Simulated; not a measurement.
# Co2C2I6, r2SCAN: a self-consistent calculation at fixed positions

Program: an electronic-structure code (development build), plane waves with its own PAW datasets. The cell is a known structure type with other elements put in, at an estimated volume. It was generated, and needn't be a real material.

## Input

Lengths are in Å, energies in eV and positions fractional. Keys for the starting density, mixing and convergence are left out.

```yaml
crystal:
  lattice:
    - [7.156183, 0.0, 0.0]
    - [-3.578091, 6.197447, 0.0]
    - [-3.578091, 2.065816, 7.659932]
  atoms:
    - { symbol: Co, position: [0.0, 0.0, 0.0] }
    - { symbol: Co, position: [0.5, 0.5, 0.5] }
    - { symbol: C, position: [0.25, 0.75, 0.75] }
    - { symbol: C, position: [0.75, 0.25, 0.25] }
    - { symbol: I, position: [0.5261, 0.75, 0.75] }
    - { symbol: I, position: [0.25, 0.0261, 0.75] }
    - { symbol: I, position: [0.9739, 0.4739, 0.75] }
    - { symbol: I, position: [0.4739, 0.25, 0.25] }
    - { symbol: I, position: [0.75, 0.9739, 0.25] }
    - { symbol: I, position: [0.0261, 0.5261, 0.25] }
kpoints:
  mp_grid: { grid: [3, 3, 3], shift: [0.0, 0.0, 0.0] }
magnetization:
  spin_polarized: false
scf:
  occupations: { method: fermi_dirac, width: 0.067 }
  lower_state_search: "off"
hamiltonian:
  pseudopotentials: { kind: paw }
  xc: r2scan
basis:
  ecutwfc: 500
```

## Result

- Free energy: -55917.8545 eV per cell, -5591.7854 eV per atom (its zero depends on the PAW datasets)
- Energy extrapolated to zero smearing: -55917.7436 eV per cell
- Valence electrons: 144
- k-points at the start of the run: 6
- Spin: not polarised

Electrons near each atom are the smooth valence density's integral over a sphere (radii in Å: Co 1.39, C 1.06, I 1.40). The spheres may overlap, only waves up to 11 Å⁻¹ are summed, and the values aren't ionic charges.

| Atom | Electrons |
|---|---|
| Co 1 | 15.85 |
| Co 2 | 15.85 |
| C 3 | 4.10 |
| C 4 | 4.10 |
| I 5 | 15.20 |
| I 6 | 15.20 |
| I 7 | 15.20 |
| I 8 | 15.20 |
| I 9 | 15.20 |
| I 10 | 15.20 |

Long-wave Fourier components of the smooth valence density, as its integral over the cell times exp(-iG·r), in electrons:

| h k l | d, Å | Re | Im |
|---|---|---|---|
| 1 -1 0 | 5.455 | 4.73 | 0.00 |
| 0 1 1 | 5.455 | 4.73 | 0.00 |
| 1 0 -1 | 5.455 | 4.73 | 0.00 |
| 0 1 -1 | 4.213 | 51.6 | 0.00 |
| 1 -1 -2 | 4.213 | 51.6 | 0.00 |
| 1 0 1 | 4.213 | 51.6 | 0.00 |
| 0 0 2 | 3.830 | -49.3 | 0.00 |
| 1 -2 -1 | 3.578 | 3.41 | 0.00 |
| 1 1 0 | 3.578 | 3.41 | 0.00 |
| 2 -1 -1 | 3.578 | 3.41 | 0.00 |
| 1 -2 -2 | 3.242 | -49.3 | 0.00 |
| 1 1 1 | 3.242 | 49.3 | 0.00 |
| 1 1 -1 | 3.242 | -49.3 | 0.00 |
| 1 -2 0 | 3.242 | 49.3 | 0.00 |

This state isn't known to be the ground state.
